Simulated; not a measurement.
# NiCa2N2, a composed functional: a self-consistent calculation at fixed positions

Program: an electronic-structure code (development build), plane waves with its own PAW datasets. The cell is a slab in vacuum. It was generated, and needn't be a real material.

## Input

Lengths are in Å, energies in eV and positions fractional. Keys for the starting density, mixing and convergence are left out.

```yaml
crystal:
  lattice:
    - [3.635814, 0.0, 0.0]
    - [1.813938, -6.437097, 0.0]
    - [0.0, 0.0, 19.94389453]
  atoms:
    - { symbol: Ni, position: [0.975324, 0.013814, 0.4261956] }
    - { symbol: Ca, position: [0.313879, 0.369614, 0.48844237] }
    - { symbol: Ca, position: [0.612869, 0.803454, 0.53467229] }
    - { symbol: "N", position: [0.115393, 0.743702, 0.44967164] }
    - { symbol: "N", position: [0.772707, 0.429508, 0.57380441] }
kpoints:
  mp_grid: { grid: [5, 3, 1], shift: [0.5, 0.5, 0.0] }
magnetization:
  spin_polarized: false
scf:
  occupations: { method: fermi_dirac }
  lower_state_search: "off"
hamiltonian:
  pseudopotentials: { kind: paw }
  xc: { exchange: rpbe, correlation: lyp }
efield:
  axis: 3
  dipole_correction: true
basis:
  ecutwfc: 420
```

## Result

- Free energy: -10259.2598 eV per cell, -2051.8520 eV per atom (its zero depends on the PAW datasets)
- Energy extrapolated to zero smearing: -10259.0955 eV per cell
- Valence electrons: 48
- k-points at the start of the run: 8
- Spin: not polarised

Electrons near each atom are the smooth valence density's integral over a sphere (radii in Å: Ni 1.38, Ca 1.40, N 1.02). The spheres may overlap, only waves up to 11 Å⁻¹ are summed, and the values aren't ionic charges.

| Atom | Electrons |
|---|---|
| Ni 1 | 17.54 |
| Ca 2 | 8.47 |
| Ca 3 | 8.46 |
| N 4 | 4.65 |
| N 5 | 4.41 |

Long-wave Fourier components of the smooth valence density, as its integral over the cell times exp(-iG·r), in electrons:

| h k l | d, Å | Re | Im |
|---|---|---|---|
| 0 0 1 | 19.944 | -44.5 | -5.89 |
| 0 0 2 | 9.972 | 34.9 | 10.4 |
| 0 0 3 | 6.648 | -21.7 | -12.5 |
| 0 1 0 | 6.437 | 9.05 | 3.02 |
| 0 1 1 | 6.126 | -7.91 | -11.4 |
| 0 1 -1 | 6.126 | -7.57 | 5.49 |
| 0 1 2 | 5.408 | 4.65 | 17.3 |
| 0 1 -2 | 5.408 | 3.62 | -11.9 |
| 0 0 4 | 4.986 | 8.08 | 11.8 |
| 0 1 3 | 4.625 | -0.25 | -19.1 |
| 0 1 -3 | 4.625 | 1.97 | 14.7 |
| 0 0 5 | 3.989 | 3.21 | -8.66 |
| 0 1 4 | 3.942 | -4.11 | 16.4 |
| 0 1 -4 | 3.942 | -8.00 | -13.5 |

This state isn't known to be the ground state.
